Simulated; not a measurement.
# Se2RuCu, PBE with spin-orbit coupling: a self-consistent calculation at fixed positions

Program: an electronic-structure code (development build), plane waves with its own PAW datasets. The cell is a known structure type with other elements put in, then strained and with its atoms displaced. It was generated, and needn't be a real material.

## Input

Lengths are in Å, energies in eV and positions fractional. Keys for the starting density, mixing and convergence are left out.

```yaml
crystal:
  lattice:
    - [3.761109, 0.002165, -0.007554]
    - [-1.87868, 3.291976, 0.000443]
    - [-1.893243, 1.089819, 6.585024]
  atoms:
    - { symbol: Se, position: [0.031239, 0.982003, 0.023665] }
    - { symbol: Se, position: [0.097126, 0.835617, 0.384962] }
    - { symbol: Ru, position: [0.706553, 0.277744, 0.222072] }
    - { symbol: Cu, position: [0.25691, 0.768394, 0.765309] }
kpoints:
  mp_grid: { grid: [6, 6, 3], shift: [0.0, 0.5, 0.5] }
magnetization:
  noncollinear: true
  spin_orbit: true
scf:
  occupations: { method: fermi_dirac }
hamiltonian:
  pseudopotentials: { kind: paw_fr }
  xc: pbe
basis:
  ecutwfc: 420
```

## Result

- Free energy: -23442.2481 eV per cell, -5860.5620 eV per atom (its zero depends on the PAW datasets)
- Energy extrapolated to zero smearing: -23442.2002 eV per cell
- Valence electrons: 67
- k-points at the start of the run: 54
- Spin: spinor wavefunctions, with every site's spin moment under 0.01 μB

Electrons near each atom are the smooth valence density's integral over a sphere (radii in Å: Se 1.40, Ru 1.40, Cu 1.40). The spheres may overlap, only waves up to 11 Å⁻¹ are summed, and the values aren't ionic charges.

| Atom | Electrons |
|---|---|
| Se 1 | 15.29 |
| Se 2 | 15.42 |
| Ru 3 | 15.42 |
| Cu 4 | 18.17 |

Long-wave Fourier components of the smooth valence density, as its integral over the cell times exp(-iG·r), in electrons:

| h k l | d, Å | Re | Im |
|---|---|---|---|
| 0 0 1 | 6.582 | 7.65 | -8.06 |
| 0 0 2 | 3.291 | -12.2 | 7.34 |
| 0 1 0 | 3.249 | 17.1 | 15.8 |
| 1 -1 -1 | 3.222 | 19.5 | 11.0 |
| 1 0 0 | 3.221 | 16.9 | -13.7 |
| 0 1 1 | 3.122 | -11.4 | -8.15 |
| 1 0 -1 | 3.106 | -16.2 | 8.42 |
| 1 -1 0 | 3.097 | -14.0 | -19.8 |
| 0 1 -1 | 2.742 | 22.4 | -3.82 |
| 1 -1 -2 | 2.726 | 22.2 | 3.87 |
| 1 0 1 | 2.719 | 21.1 | -2.64 |
| 0 1 2 | 2.527 | -3.53 | -0.65 |
| 1 0 -2 | 2.523 | 2.50 | -2.34 |
| 1 -1 1 | 2.513 | -2.23 | -3.44 |

This state isn't known to be the ground state.
